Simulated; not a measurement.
# Ba5Cd2Sb4O2, r2SCAN: a self-consistent calculation at fixed positions

Program: an electronic-structure code (development build), plane waves with its own PAW datasets. The cell is a known structure type with other elements put in, at an estimated volume, with no exact symmetry. It was generated, and needn't be a real material.

## Input

Lengths are in Å, energies in eV and positions fractional. Keys for the starting density, mixing and convergence are left out.

```yaml
crystal:
  lattice:
    - [0.05390392, 4.61707311, 0.01802728]
    - [8.22845965, -2.2142089, 0.04003085]
    - [-0.3547318, 2.27177975, -8.62795868]
  atoms:
    - { symbol: Ba, position: [0.045543, 0.343708, 0.295019] }
    - { symbol: Ba, position: [0.950432, 0.655808, 0.7144] }
    - { symbol: Ba, position: [0.292982, 0.95292, 0.354031] }
    - { symbol: Ba, position: [0.711774, 0.04446, 0.652338] }
    - { symbol: Ba, position: [0.998456, 0.002732, 0.009233] }
    - { symbol: Cd, position: [0.259266, 0.396738, 0.874287] }
    - { symbol: Cd, position: [0.718969, 0.591182, 0.121] }
    - { symbol: Sb, position: [0.375774, 0.723442, 0.987552] }
    - { symbol: Sb, position: [0.642357, 0.277708, 0.013082] }
    - { symbol: Sb, position: [0.417349, 0.358526, 0.572807] }
    - { symbol: Sb, position: [0.588214, 0.633081, 0.440015] }
    - { symbol: O, position: [0.123145, 0.946603, 0.687383] }
    - { symbol: O, position: [0.882675, 0.052388, 0.296874] }
kpoints:
  mp_grid: { grid: [4, 3, 2], shift: [0.5, 0.5, 0.5] }
magnetization:
  spin_polarized: false
scf:
  occupations: { method: gaussian, width: 0.0927 }
  lower_state_search: "off"
hamiltonian:
  pseudopotentials: { kind: paw }
  xc: r2scan
basis:
  ecutwfc: 500
```

## Result

- Free energy: -73504.4789 eV per cell, -5654.1907 eV per atom (its zero depends on the PAW datasets)
- Energy extrapolated to zero smearing: -73504.4789 eV per cell
- Valence electrons: 162
- k-points at the start of the run: 12
- Spin: not polarised

Electrons near each atom are the smooth valence density's integral over a sphere (radii in Å: Ba 1.40, Cd 1.40, Sb 1.40, O 0.95). The spheres may overlap, only waves up to 11 Å⁻¹ are summed, and the values aren't ionic charges.

| Atom | Electrons |
|---|---|
| Ba 1 | 7.50 |
| Ba 2 | 7.51 |
| Ba 3 | 7.45 |
| Ba 4 | 7.47 |
| Ba 5 | 7.51 |
| Cd 6 | 18.95 |
| Cd 7 | 18.92 |
| Sb 8 | 13.38 |
| Sb 9 | 13.40 |
| Sb 10 | 13.41 |
| Sb 11 | 13.38 |
| O 12 | 5.69 |
| O 13 | 5.70 |

Long-wave Fourier components of the smooth valence density, as its integral over the cell times exp(-iG·r), in electrons:

| h k l | d, Å | Re | Im |
|---|---|---|---|
| 0 0 1 | 8.634 | 19.4 | 1.02 |
| 0 1 0 | 8.244 | -27.2 | -1.60 |
| 0 1 -1 | 6.117 | -20.7 | 0.08 |
| 0 1 1 | 5.819 | -4.11 | -1.21 |
| 1 0 0 | 4.351 | -17.3 | 1.04 |
| 0 0 2 | 4.317 | 22.5 | -2.10 |
| 1 0 1 | 4.307 | 25.0 | 1.36 |
| 1 -1 1 | 4.288 | -13.4 | 2.22 |
| 1 -1 0 | 4.275 | 30.6 | 0.60 |
| 0 2 0 | 4.122 | 5.01 | 0.78 |
| 0 1 -2 | 3.905 | -19.8 | 1.67 |
| 0 2 -1 | 3.794 | 9.90 | 2.26 |
| 0 1 2 | 3.748 | -8.27 | 0.79 |
| 0 2 1 | 3.650 | -32.0 | -2.18 |

This state isn't known to be the ground state.
